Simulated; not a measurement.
# Gd4Sn2S10, PBE: a self-consistent calculation at fixed positions

Program: an electronic-structure code (development build), plane waves with its own PAW datasets. The cell is strained, with displaced atoms. It was generated, and needn't be a real material.

## Input

Lengths are in Å, energies in eV and positions fractional. Keys for the starting density, mixing and convergence are left out.

```yaml
crystal:
  lattice:
    - [7.591656, -0.014178, -0.043025]
    - [-0.020699, 11.205622, 0.004331]
    - [-0.021263, 0.001466, 3.887499]
  atoms:
    - { symbol: Gd, position: [0.459103, 0.180791, 0.517956] }
    - { symbol: Gd, position: [0.535353, 0.822635, 0.528128] }
    - { symbol: Gd, position: [0.967233, 0.329289, 0.502293] }
    - { symbol: Gd, position: [0.028607, 0.683843, 0.526663] }
    - { symbol: Sn, position: [0.99797, 0.009848, 0.980922] }
    - { symbol: Sn, position: [0.499813, 0.512916, 0.980167] }
    - { symbol: S, position: [0.81332, 0.080253, 0.532546] }
    - { symbol: S, position: [0.153268, 0.910909, 0.464325] }
    - { symbol: S, position: [0.325535, 0.424738, 0.512644] }
    - { symbol: S, position: [0.67139, 0.587081, 0.446798] }
    - { symbol: S, position: [0.162396, 0.189634, 0.019155] }
    - { symbol: S, position: [0.838135, 0.812992, 0.016581] }
    - { symbol: S, position: [0.672182, 0.29031, 0.024881] }
    - { symbol: S, position: [0.323021, 0.691909, 0.941524] }
    - { symbol: S, position: [0.512289, 0.015986, 0.970043] }
    - { symbol: S, position: [0.010999, 0.504682, 0.980329] }
kpoints:
  mp_grid: { grid: [3, 2, 5], shift: [0.5, 0.0, 0.5] }
magnetization:
  spin_polarized: false
scf:
  occupations: { method: fermi_dirac }
  lower_state_search: "off"
hamiltonian:
  pseudopotentials: { kind: paw }
  xc: pbe
basis:
  ecutwfc: 420
```

## Result

- Free energy: -58389.7732 eV per cell, -3649.3608 eV per atom (its zero depends on the PAW datasets)
- Energy extrapolated to zero smearing: -58388.1299 eV per cell
- Valence electrons: 160
- k-points at the start of the run: 16
- Spin: not polarised

Electrons near each atom are the smooth valence density's integral over a sphere (radii in Å: Gd 1.40, Sn 1.40, S 1.32). The spheres may overlap, only waves up to 11 Å⁻¹ are summed, and the values aren't ionic charges.

| Atom | Electrons |
|---|---|
| Gd 1 | 15.85 |
| Gd 2 | 15.77 |
| Gd 3 | 15.78 |
| Gd 4 | 15.86 |
| Sn 5 | 12.45 |
| Sn 6 | 12.36 |
| S 7 | 5.40 |
| S 8 | 5.41 |
| S 9 | 5.37 |
| S 10 | 5.43 |
| S 11 | 5.44 |
| S 12 | 5.39 |
| S 13 | 5.31 |
| S 14 | 5.44 |
| S 15 | 5.34 |
| S 16 | 5.35 |

Long-wave Fourier components of the smooth valence density, as its integral over the cell times exp(-iG·r), in electrons:

| h k l | d, Å | Re | Im |
|---|---|---|---|
| 0 1 0 | 11.206 | 0.38 | 0.72 |
| 1 0 0 | 7.591 | 1.22 | 0.47 |
| 1 -1 0 | 6.296 | -0.35 | 1.44 |
| 1 1 0 | 6.274 | -1.46 | 1.90 |
| 0 2 0 | 5.603 | -9.53 | -3.47 |
| 1 -2 0 | 4.516 | 6.10 | -2.85 |
| 1 2 0 | 4.500 | -5.42 | 3.54 |
| 0 0 1 | 3.887 | -23.3 | 8.45 |
| 2 0 0 | 3.796 | 56.3 | -0.35 |
| 0 3 0 | 3.735 | -1.41 | -1.30 |
| 0 1 1 | 3.673 | -1.77 | 0.10 |
| 0 1 -1 | 3.672 | 3.54 | -1.66 |
| 2 -1 0 | 3.599 | -12.9 | -2.18 |
| 2 1 0 | 3.591 | 12.3 | 0.17 |

This state isn't known to be the ground state.
